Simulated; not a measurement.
# Cu2FeSnSe4, PBE: a self-consistent calculation at fixed positions

Program: an electronic-structure code (development build), plane waves with its own PAW datasets. The cell is a known structure type with other elements put in, at an estimated volume. It was generated, and needn't be a real material.

## Input

Lengths are in Å, energies in eV and positions fractional. Keys for the starting density, mixing and convergence are left out.

```yaml
crystal:
  lattice:
    - [0.0, 5.762591, 0.0]
    - [5.762591, 0.0, 0.0]
    - [2.881296, 2.881296, -5.671121]
  atoms:
    - { symbol: Cu, position: [0.75, 0.25, 0.5] }
    - { symbol: Cu, position: [0.25, 0.75, 0.5] }
    - { symbol: Fe, position: [0.0, 0.0, 0.0] }
    - { symbol: Sn, position: [0.5, 0.5, 0.0] }
    - { symbol: Se, position: [0.62593, 0.62593, 0.25976] }
    - { symbol: Se, position: [0.37407, 0.88569, 0.74024] }
    - { symbol: Se, position: [0.11431, 0.11431, 0.25976] }
    - { symbol: Se, position: [0.88569, 0.37407, 0.74024] }
kpoints:
  mp_grid: { grid: [4, 4, 3], shift: [0.5, 0.5, 0.5] }
magnetization:
  spin_polarized: false
scf:
  occupations: { method: fermi_dirac }
  lower_state_search: "off"
hamiltonian:
  pseudopotentials: { kind: paw }
  xc: pbe
basis:
  ecutwfc: 420
```

## Result

- Free energy: -45631.9260 eV per cell, -5703.9907 eV per atom (its zero depends on the PAW datasets)
- Energy extrapolated to zero smearing: -45631.7719 eV per cell
- Valence electrons: 132
- k-points at the start of the run: 16
- Spin: not polarised

Electrons near each atom are the smooth valence density's integral over a sphere (radii in Å: Cu 1.40, Fe 1.40, Sn 1.40, Se 1.40). The spheres may overlap, only waves up to 11 Å⁻¹ are summed, and the values aren't ionic charges.

| Atom | Electrons |
|---|---|
| Cu 1 | 18.50 |
| Cu 2 | 18.50 |
| Fe 3 | 15.40 |
| Sn 4 | 12.33 |
| Se 5 | 15.09 |
| Se 6 | 15.09 |
| Se 7 | 15.09 |
| Se 8 | 15.09 |

Long-wave Fourier components of the smooth valence density, as its integral over the cell times exp(-iG·r), in electrons:

| h k l | d, Å | Re | Im |
|---|---|---|---|
| 0 0 1 | 5.671 | -12.4 | 0.00 |
| 0 1 0 | 5.138 | 4.27 | 0.00 |
| 1 0 0 | 5.138 | 4.27 | 0.00 |
| 0 1 1 | 5.138 | 4.27 | 0.00 |
| 1 0 1 | 5.138 | 4.27 | 0.00 |
| 1 1 1 | 4.075 | -9.39 | 0.00 |
| 1 -1 0 | 4.075 | -9.39 | 0.00 |
| 1 1 0 | 3.309 | 51.1 | -46.0 |
| 1 -1 1 | 3.309 | 51.1 | -46.0 |
| 1 -1 -1 | 3.309 | 51.1 | 46.0 |
| 1 1 2 | 3.309 | 51.1 | 46.0 |
| 0 1 -1 | 3.161 | 2.07 | 0.00 |
| 1 0 2 | 3.161 | 2.07 | 0.00 |
| 0 1 2 | 3.161 | 2.07 | 0.00 |

This state isn't known to be the ground state.
